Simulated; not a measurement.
# Sn2ZnNa6, r2SCAN: a self-consistent calculation at fixed positions

Program: an electronic-structure code (development build), plane waves with its own PAW datasets. The cell is disordered. It was generated, and needn't be a real material.

## Input

Lengths are in Å, energies in eV and positions fractional. Keys for the starting density, mixing and convergence are left out.

```yaml
crystal:
  lattice:
    - [7.288801, -0.690191, 0.771314]
    - [0.04307, 5.71593, 0.346886]
    - [1.303632, -0.326923, 6.786561]
  atoms:
    - { symbol: Sn, position: [0.361182, 0.312859, 0.276748] }
    - { symbol: Sn, position: [0.771691, 0.454789, 0.36355] }
    - { symbol: Zn, position: [0.765259, 0.110768, 0.653625] }
    - { symbol: Na, position: [0.505458, 0.825356, 0.313786] }
    - { symbol: Na, position: [0.34954, 0.059654, 0.751254] }
    - { symbol: Na, position: [0.596908, 0.539534, 0.854587] }
    - { symbol: Na, position: [0.905388, 0.920104, 0.969634] }
    - { symbol: Na, position: [0.153077, 0.533279, 0.686709] }
    - { symbol: Na, position: [0.062922, 0.88137, 0.354748] }
kpoints:
  mp_grid: { grid: [3, 3, 3], shift: [0.5, 0.5, 0.0] }
magnetization:
  spin_polarized: false
scf:
  occupations: { method: fermi_dirac }
  lower_state_search: "off"
hamiltonian:
  pseudopotentials: { kind: paw }
  xc: r2scan
basis:
  ecutwfc: 500
```

## Result

- Free energy: -24333.8921 eV per cell, -2703.7658 eV per atom (its zero depends on the PAW datasets)
- Energy extrapolated to zero smearing: -24333.8336 eV per cell
- Valence electrons: 94
- k-points at the start of the run: 14
- Spin: not polarised

Electrons near each atom are the smooth valence density's integral over a sphere (radii in Å: Sn 1.40, Zn 1.40, Na 1.40). The spheres may overlap, only waves up to 11 Å⁻¹ are summed, and the values aren't ionic charges.

| Atom | Electrons |
|---|---|
| Sn 1 | 12.16 |
| Sn 2 | 12.13 |
| Zn 3 | 11.02 |
| Na 4 | 8.31 |
| Na 5 | 8.24 |
| Na 6 | 8.24 |
| Na 7 | 8.24 |
| Na 8 | 8.24 |
| Na 9 | 8.26 |

Long-wave Fourier components of the smooth valence density, as its integral over the cell times exp(-iG·r), in electrons:

| h k l | d, Å | Re | Im |
|---|---|---|---|
| 1 0 0 | 7.010 | -6.01 | 6.84 |
| 0 0 1 | 6.608 | -14.8 | -2.76 |
| 1 0 1 | 5.728 | -4.21 | 3.52 |
| 0 1 0 | 5.704 | 0.71 | -4.06 |
| 1 -1 0 | 4.628 | 7.45 | -9.03 |
| 0 1 1 | 4.404 | 5.86 | 11.8 |
| 1 1 0 | 4.246 | 6.21 | 5.79 |
| 0 1 -1 | 4.237 | 0.28 | -0.72 |
| 1 0 -1 | 4.225 | 1.75 | -3.94 |
| 1 -1 1 | 4.121 | 5.51 | -9.80 |
| 1 1 1 | 3.967 | -6.95 | 5.16 |
| 2 0 1 | 3.563 | 19.2 | -7.38 |
| 1 -1 -1 | 3.529 | 26.3 | 9.86 |
| 2 0 0 | 3.505 | -7.18 | 7.90 |

This state isn't known to be the ground state.
